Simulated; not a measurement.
# Ga4Se6, r2SCAN: a self-consistent calculation at fixed positions

Program: an electronic-structure code (development build), plane waves with its own PAW datasets. The cell is a known structure type with other elements put in, at an estimated volume. It was generated, and needn't be a real material.

## Input

Lengths are in Å, energies in eV and positions fractional. Keys for the starting density, mixing and convergence are left out.

```yaml
crystal:
  lattice:
    - [0.0, 6.624446, 0.0]
    - [5.752754, -3.312223, 0.0]
    - [3.764301, 0.0, -6.22296]
  atoms:
    - { symbol: Ga, position: [0.44447, 0.08426, 0.87488] }
    - { symbol: Ga, position: [0.63979, 0.08426, 0.37488] }
    - { symbol: Ga, position: [0.13232, 0.40052, 0.88441] }
    - { symbol: Ga, position: [0.2682, 0.40052, 0.38441] }
    - { symbol: Se, position: [0.0811, 0.99, 0.0162] }
    - { symbol: Se, position: [0.9089, 0.99, 0.5162] }
    - { symbol: Se, position: [0.2453, 0.6756, 0.5001] }
    - { symbol: Se, position: [0.4303, 0.6756, 0.0001] }
    - { symbol: Se, position: [0.7581, 0.3482, 0.9916] }
    - { symbol: Se, position: [0.5901, 0.3482, 0.4916] }
kpoints:
  mp_grid: { grid: [4, 4, 3], shift: [0.0, 0.0, 0.5] }
magnetization:
  spin_polarized: false
scf:
  occupations: { method: fermi_dirac, width: 0.0105 }
  lower_state_search: "off"
hamiltonian:
  pseudopotentials: { kind: paw }
  xc: r2scan
basis:
  ecutwfc: 500
```

## Result

- Free energy: -48036.5309 eV per cell, -4803.6531 eV per atom (its zero depends on the PAW datasets)
- Energy extrapolated to zero smearing: -48036.5309 eV per cell
- Valence electrons: 148
- k-points at the start of the run: 17
- Spin: not polarised

Electrons near each atom are the smooth valence density's integral over a sphere (radii in Å: Ga 1.40, Se 1.40). The spheres may overlap, only waves up to 11 Å⁻¹ are summed, and the values aren't ionic charges.

| Atom | Electrons |
|---|---|
| Ga 1 | 12.31 |
| Ga 2 | 12.31 |
| Ga 3 | 12.31 |
| Ga 4 | 12.31 |
| Se 5 | 15.20 |
| Se 6 | 15.20 |
| Se 7 | 15.21 |
| Se 8 | 15.21 |
| Se 9 | 15.21 |
| Se 10 | 15.21 |

Long-wave Fourier components of the smooth valence density, as its integral over the cell times exp(-iG·r), in electrons:

| h k l | d, Å | Re | Im |
|---|---|---|---|
| 1 0 0 | 5.496 | -10.7 | -12.4 |
| 1 -1 0 | 5.496 | -10.7 | 12.4 |
| 0 1 0 | 4.922 | 0.53 | -20.1 |
| 1 0 1 | 4.878 | 8.94 | -2.44 |
| 1 -1 -1 | 4.878 | -8.94 | -2.44 |
| 1 0 -1 | 3.631 | -0.93 | -9.33 |
| 1 -1 1 | 3.631 | 0.93 | -9.33 |
| 0 1 2 | 3.604 | 20.6 | -3.07 |
| 1 1 1 | 3.319 | -1.60 | -55.2 |
| 1 -2 -1 | 3.319 | 1.60 | -55.2 |
| 2 -1 0 | 3.312 | 50.5 | 0.00 |
| 1 0 2 | 3.122 | 10.8 | -14.2 |
| 1 -1 -2 | 3.122 | 10.8 | 14.2 |
| 0 0 2 | 3.111 | 68.7 | 34.6 |

This state isn't known to be the ground state.
